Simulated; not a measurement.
# HoClO4Bi2, PBE +U: a self-consistent calculation at fixed positions

Program: an electronic-structure code (development build), plane waves with its own PAW datasets. The cell is strained, with displaced atoms. It was generated, and needn't be a real material.

## Input

Lengths are in Å, energies in eV and positions fractional. Keys for the starting density, mixing and convergence are left out.

```yaml
crystal:
  lattice:
    - [3.805814, 0.038927, -0.045609]
    - [0.038927, 3.740632, -0.020296]
    - [-0.105274, -0.046847, 8.825361]
  atoms:
    - { symbol: Ho, position: [0.975067, 0.9937, 0.0075] }
    - { symbol: Cl, position: [0.973568, 0.015506, 0.502053] }
    - { symbol: O, position: [0.531957, 0.026143, 0.8397] }
    - { symbol: O, position: [0.977442, 0.488465, 0.859207] }
    - { symbol: O, position: [0.503463, 0.981365, 0.158291] }
    - { symbol: O, position: [0.01463, 0.507383, 0.164522] }
    - { symbol: Bi, position: [0.525831, 0.518027, 0.718442] }
    - { symbol: Bi, position: [0.469184, 0.47988, 0.28329] }
kpoints:
  mp_grid: { grid: [5, 5, 2], shift: [0.0, 0.0, 0.5] }
magnetization:
  spin_polarized: true
scf:
  occupations: { method: fermi_dirac }
hamiltonian:
  pseudopotentials: { kind: paw }
  xc: pbe
  hubbard:
    projectors: all-electron-ortho-atomic
    sites: [{ species: Ho, l: f, u_eff: 4.09 }]
basis:
  ecutwfc: 420
```

## Result

- Free energy: -39466.1334 eV per cell, -4933.2667 eV per atom (its zero depends on the PAW datasets)
- Energy extrapolated to zero smearing: -39466.1334 eV per cell
- Valence electrons: 82
- k-points at the start of the run: 25
- Spin: collinear
- Total spin moment of the cell: about 4.0 μB

Electrons near each atom are the smooth valence density's integral over a sphere (radii in Å: Ho 1.40, Cl 1.28, O 0.95, Bi 1.40). The spheres may overlap, only waves up to 11 Å⁻¹ are summed, and the values aren't ionic charges. The spin moments are the program's own, from other spheres that don't overlap.

| Atom | Electrons | Spin moment, μB |
|---|---|---|
| Ho 1 | 19.00 | 3.91 |
| Cl 2 | 6.22 | 0.00 |
| O 3 | 5.76 | 0.00 |
| O 4 | 5.74 | 0.00 |
| O 5 | 5.76 | 0.00 |
| O 6 | 5.79 | 0.00 |
| Bi 7 | 12.85 | 0.00 |
| Bi 8 | 12.95 | 0.00 |

Eigenvalues of the Hubbard occupation matrices (spin up; spin down):

- Ho 1 4f: 1.00 1.00 1.00 1.00 1.00 1.00 1.00; 0.01 0.01 0.01 0.04 1.00 1.00 1.00

Long-wave Fourier components of the smooth valence density, as the integral over the cell of the density times exp(-iG·r), in electrons:

| h k l | d, Å | Re | Im |
|---|---|---|---|
| 0 0 1 | 8.823 | 20.6 | -1.26 |
| 0 0 2 | 4.412 | -5.98 | -0.96 |
| 1 0 0 | 3.804 | 0.94 | 4.27 |
| 0 1 0 | 3.740 | 0.90 | -0.33 |
| 1 0 -1 | 3.524 | 19.2 | 3.58 |
| 1 0 1 | 3.464 | 9.83 | 1.35 |
| 0 1 -1 | 3.456 | 14.3 | 1.02 |
| 0 1 1 | 3.431 | 13.4 | 0.57 |
| 0 0 3 | 2.941 | 1.27 | -0.12 |
| 1 0 -2 | 2.916 | 31.2 | 3.36 |
| 0 1 -2 | 2.867 | 26.8 | 2.32 |
| 1 0 2 | 2.848 | 29.6 | 1.51 |
| 0 1 2 | 2.838 | 31.2 | -1.64 |
| 1 1 0 | 2.695 | 12.1 | 3.73 |

This state isn't known to be the ground state. An open f shell has many self-consistent states, and a run often ends in a higher one.
